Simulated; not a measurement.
# Tl4F12Na2TiMo, PBE: a self-consistent calculation at fixed positions

Program: an electronic-structure code (development build), plane waves with its own PAW datasets. The cell is a crystal's, with a point defect. It was generated, and needn't be a real material.

## Input

Lengths are in Å, energies in eV and positions fractional. Keys for the starting density, mixing and convergence are left out.

```yaml
crystal:
  lattice:
    - [-4.36386, 8.654555, 4.076051]
    - [4.364877, -0.057014, 4.191097]
    - [4.412018, 4.403434, -0.104156]
  atoms:
    - { symbol: Tl, position: [0.107897, 0.361189, 0.292833] }
    - { symbol: Tl, position: [0.629176, 0.911797, 0.257647] }
    - { symbol: Tl, position: [0.383799, 0.14335, 0.752285] }
    - { symbol: Tl, position: [0.872152, 0.656626, 0.73676] }
    - { symbol: F, position: [0.386964, 0.641626, 0.221746] }
    - { symbol: F, position: [0.891094, 0.122632, 0.244215] }
    - { symbol: F, position: [0.126661, 0.90022, 0.217738] }
    - { symbol: F, position: [0.628032, 0.343358, 0.232398] }
    - { symbol: F, position: [0.122052, 0.879713, 0.76525] }
    - { symbol: F, position: [0.622722, 0.350349, 0.756262] }
    - { symbol: F, position: [0.388568, 0.618271, 0.772412] }
    - { symbol: F, position: [0.884446, 0.123603, 0.779238] }
    - { symbol: F, position: [0.098852, 0.34082, 0.757991] }
    - { symbol: F, position: [0.61082, 0.840711, 0.778675] }
    - { symbol: F, position: [0.35175, 0.158266, 0.230416] }
    - { symbol: F, position: [0.885392, 0.648028, 0.256112] }
    - { symbol: Na, position: [0.250905, 0.772702, 0.504855] }
    - { symbol: Na, position: [0.754301, 0.242124, 0.516547] }
    - { symbol: Ti, position: [0.9923, 0.030948, 0.983281] }
    - { symbol: Mo, position: [0.50361, 0.549725, 0.02472] }
kpoints:
  mp_grid: { grid: [2, 4, 4], shift: [0.5, 0.0, 0.5] }
magnetization:
  spin_polarized: false
scf:
  occupations: { method: fermi_dirac, width: 0.046 }
  lower_state_search: "off"
hamiltonian:
  pseudopotentials: { kind: paw }
  xc: pbe
basis:
  ecutwfc: 420
```

## Result

- Free energy: -65915.2305 eV per cell, -3295.7615 eV per atom (its zero depends on the PAW datasets)
- Energy extrapolated to zero smearing: -65915.1152 eV per cell
- Valence electrons: 180
- k-points at the start of the run: 16
- Spin: not polarised

Electrons near each atom are the smooth valence density's integral over a sphere (radii in Å: Tl 1.40, F 0.96, Na 1.40, Ti 1.40, Mo 1.40). The spheres may overlap, only waves up to 11 Å⁻¹ are summed, and the values aren't ionic charges.

| Atom | Electrons |
|---|---|
| Tl 1 | 11.11 |
| Tl 2 | 11.14 |
| Tl 3 | 11.10 |
| Tl 4 | 11.10 |
| F 5 | 6.81 |
| F 6 | 6.70 |
| F 7 | 6.66 |
| F 8 | 6.69 |
| F 9 | 6.67 |
| F 10 | 6.66 |
| F 11 | 6.67 |
| F 12 | 6.74 |
| F 13 | 6.76 |
| F 14 | 6.88 |
| F 15 | 6.67 |
| F 16 | 6.68 |
| Na 17 | 8.47 |
| Na 18 | 8.50 |
| Ti 19 | 11.80 |
| Mo 20 | 13.58 |

Long-wave Fourier components of the smooth valence density, as its integral over the cell times exp(-iG·r), in electrons:

| h k l | d, Å | Re | Im |
|---|---|---|---|
| 1 0 0 | 9.861 | 0.27 | 2.08 |
| 1 0 1 | 5.338 | -6.19 | 0.55 |
| 0 1 1 | 5.251 | -0.65 | 3.02 |
| 0 1 0 | 5.148 | 5.92 | -2.77 |
| 0 0 1 | 5.093 | 9.27 | 0.50 |
| 1 -1 0 | 5.021 | 9.35 | 5.05 |
| 2 0 0 | 4.931 | 13.3 | 0.78 |
| 1 1 1 | 4.929 | 12.7 | -3.22 |
| 1 -1 -1 | 4.388 | 21.4 | 2.84 |
| 2 0 1 | 4.377 | 21.5 | 3.87 |
| 1 1 0 | 4.212 | 22.9 | -5.50 |
| 2 -1 0 | 4.011 | -0.67 | -2.94 |
| 1 0 -1 | 3.998 | -3.16 | -0.43 |
| 2 1 1 | 3.875 | 3.65 | 8.81 |

This state isn't known to be the ground state.
